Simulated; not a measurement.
# Cu3VSe4, LDA +U: a self-consistent calculation at fixed positions

Program: an electronic-structure code (development build), plane waves with its own PAW datasets. The cell is strained, with displaced atoms. It was generated, and needn't be a real material.

## Input

Lengths are in Å, energies in eV and positions fractional. Keys for the starting density, mixing and convergence are left out.

```yaml
crystal:
  lattice:
    - [5.491263, 0.034166, -0.106511]
    - [0.034166, 5.622637, -0.2073]
    - [-0.106511, -0.2073, 5.473033]
  atoms:
    - { symbol: Cu, position: [0.016498, 0.504057, 0.499226], spin: 1, spin_axis: [0.57046, -0.52969, -0.6277] }
    - { symbol: Cu, position: [0.495322, 0.008877, 0.501492], spin: 1, spin_axis: [0.79766, 0.52969, 0.2884] }
    - { symbol: Cu, position: [0.491937, 0.497116, 0.002839], spin: 1, spin_axis: [-0.82791, 0.15625, 0.53866] }
    - { symbol: V, position: [0.476838, 0.500008, 0.492178], spin: 2, spin_axis: [0.54263, -0.82464, 0.15978] }
    - { symbol: Se, position: [0.26737, 0.241702, 0.251827] }
    - { symbol: Se, position: [0.255329, 0.735063, 0.7524] }
    - { symbol: Se, position: [0.754977, 0.748981, 0.265162] }
    - { symbol: Se, position: [0.739306, 0.261422, 0.759312] }
kpoints:
  mp_grid: { grid: [4, 3, 4], shift: [0.0, 0.0, 0.5] }
magnetization:
  noncollinear: true
  spin_orbit: false
scf:
  occupations: { method: fermi_dirac }
hamiltonian:
  pseudopotentials: { kind: paw }
  xc: lda
  hubbard:
    projectors: all-electron-ortho-atomic
    sites:
      - { species: Cu, l: d, u_eff: 5.16 }
      - { species: V, l: d, u_eff: 1.56 }
basis:
  ecutwfc: 420
```

## Result

- Free energy: -44059.8864 eV per cell, -5507.4858 eV per atom (its zero depends on the PAW datasets)
- Energy extrapolated to zero smearing: -44059.8850 eV per cell
- Valence electrons: 134
- k-points at the start of the run: 48
- Spin: spinor wavefunctions, with every site's spin moment under 0.01 μB

Electrons near each atom are the smooth valence density's integral over a sphere (radii in Å: Cu 1.40, V 1.40, Se 1.40). The spheres may overlap, only waves up to 11 Å⁻¹ are summed, and the values aren't ionic charges.

| Atom | Electrons |
|---|---|
| Cu 1 | 18.90 |
| Cu 2 | 18.86 |
| Cu 3 | 18.94 |
| V 4 | 12.62 |
| Se 5 | 15.29 |
| Se 6 | 15.28 |
| Se 7 | 15.08 |
| Se 8 | 15.11 |

Eigenvalues of the Hubbard occupation matrices (spin and orbital together):

- Cu 1 3d: 0.96 0.96 0.98 0.98 0.99 0.99 0.99 0.99 0.99 0.99
- Cu 2 3d: 0.97 0.97 0.98 0.98 0.98 0.98 0.99 0.99 0.99 0.99
- Cu 3 3d: 0.97 0.97 0.97 0.97 0.98 0.98 0.99 0.99 0.99 0.99
- V 4 3d: 0.31 0.31 0.33 0.33 0.42 0.42 0.46 0.46 0.46 0.46

Long-wave Fourier components of the smooth valence density, as its integral over the cell times exp(-iG·r), in electrons:

| h k l | d, Å | Re | Im |
|---|---|---|---|
| 0 1 0 | 5.611 | -30.3 | -0.84 |
| 1 0 0 | 5.488 | -30.9 | -4.69 |
| 0 0 1 | 5.459 | -28.9 | -0.72 |
| 0 1 -1 | 4.066 | -6.40 | 0.26 |
| 1 0 -1 | 3.946 | -6.42 | 2.02 |
| 1 1 0 | 3.943 | -6.37 | 6.81 |
| 1 -1 0 | 3.904 | -6.31 | -0.77 |
| 1 0 1 | 3.798 | -6.49 | 2.49 |
| 0 1 1 | 3.775 | -6.47 | -2.98 |
| 1 1 -1 | 3.325 | 38.4 | -48.0 |
| 1 -1 1 | 3.213 | 32.3 | -46.3 |
| 1 -1 -1 | 3.139 | 36.1 | 44.3 |
| 1 1 1 | 3.082 | 38.1 | 40.7 |
| 0 2 0 | 2.805 | 8.95 | -3.46 |

This state isn't known to be the ground state.
